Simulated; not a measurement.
# Cu3S3, HSE06: a self-consistent calculation at fixed positions

Program: an electronic-structure code (development build), plane waves with its own PAW datasets. The cell is a known structure type with other elements put in, at an estimated volume. It was generated, and needn't be a real material.

## Input

Lengths are in Å, energies in eV and positions fractional. Keys for the starting density, mixing and convergence are left out.

```yaml
crystal:
  lattice:
    - [4.90728806, 2.83322328, 1.07042873]
    - [-4.90728806, 2.83322328, 1.07042873]
    - [0.0, -5.66644555, 1.07042873]
  atoms:
    - { symbol: Cu, position: [0.38771, 0.65096, 0.38771], spin: 1.0 }
    - { symbol: Cu, position: [0.38771, 0.38771, 0.65096], spin: -1.0 }
    - { symbol: Cu, position: [0.65096, 0.38771, 0.38771], spin: 1.0 }
    - { symbol: S, position: [0.11224, 0.77552, 0.11224] }
    - { symbol: S, position: [0.11224, 0.11224, 0.77552] }
    - { symbol: S, position: [0.77552, 0.11224, 0.11224] }
kpoints:
  mp_grid: { grid: [4, 4, 4], shift: [0, 0, 0] }
magnetization:
  spin_polarized: true
scf:
  occupations: { method: gaussian, width: 0.0116 }
hamiltonian:
  pseudopotentials: { kind: paw }
  xc: hse06
basis:
  ecutwfc: 420
```

## Result

The hybrid ran on the mesh above. Its free energy and density were then corrected to a 6×6×6 mesh, by adding the change that a PBE run showed between the two meshes.

- Free energy: -22580.0126 eV per cell, -3763.3354 eV per atom (its zero depends on the PAW datasets)
- Valence electrons: 75
- k-points at the start of the run: 24
- Spin: collinear
- Total spin moment of the cell: about -1.2 μB

Electrons near each atom are the smooth valence density's integral over a sphere (radii in Å: Cu 1.40, S 1.32). The spheres may overlap, only waves up to 11 Å⁻¹ are summed, and the values aren't ionic charges. The spin moments are the program's own, from other spheres that don't overlap.

| Atom | Electrons | Spin moment, μB |
|---|---|---|
| Cu 1 | 18.90 | -0.20 |
| Cu 2 | 18.90 | -0.20 |
| Cu 3 | 18.90 | -0.20 |
| S 4 | 5.41 | -0.16 |
| S 5 | 5.41 | -0.16 |
| S 6 | 5.41 | -0.16 |

Long-wave Fourier components of the smooth valence density, as the integral over the cell of the density times exp(-iG·r), in electrons:

| h k l | d, Å | Re | Im |
|---|---|---|---|
| 1 -1 0 | 4.907 | 14.0 | 0.00 |
| 0 1 -1 | 4.907 | 14.0 | 0.00 |
| 1 0 -1 | 4.907 | 14.0 | 0.00 |
| 0 1 0 | 3.004 | -26.3 | -7.90 |
| 1 0 0 | 3.004 | -26.3 | -7.90 |
| 0 0 1 | 3.004 | -26.3 | -7.90 |
| 1 -2 1 | 2.833 | -19.8 | -24.6 |
| 2 -1 -1 | 2.833 | -19.8 | 24.6 |
| 1 1 -2 | 2.833 | -19.8 | -24.6 |
| 1 1 -1 | 2.562 | -7.38 | 15.5 |
| 1 -1 1 | 2.562 | -7.38 | 15.5 |
| 1 -1 -1 | 2.562 | -7.38 | -15.5 |
| 2 -2 0 | 2.454 | -12.7 | 0.00 |
| 0 2 -2 | 2.454 | -12.7 | 0.00 |

This state isn't known to be the ground state. The atoms' spin moments are those before the correction to the finer mesh.
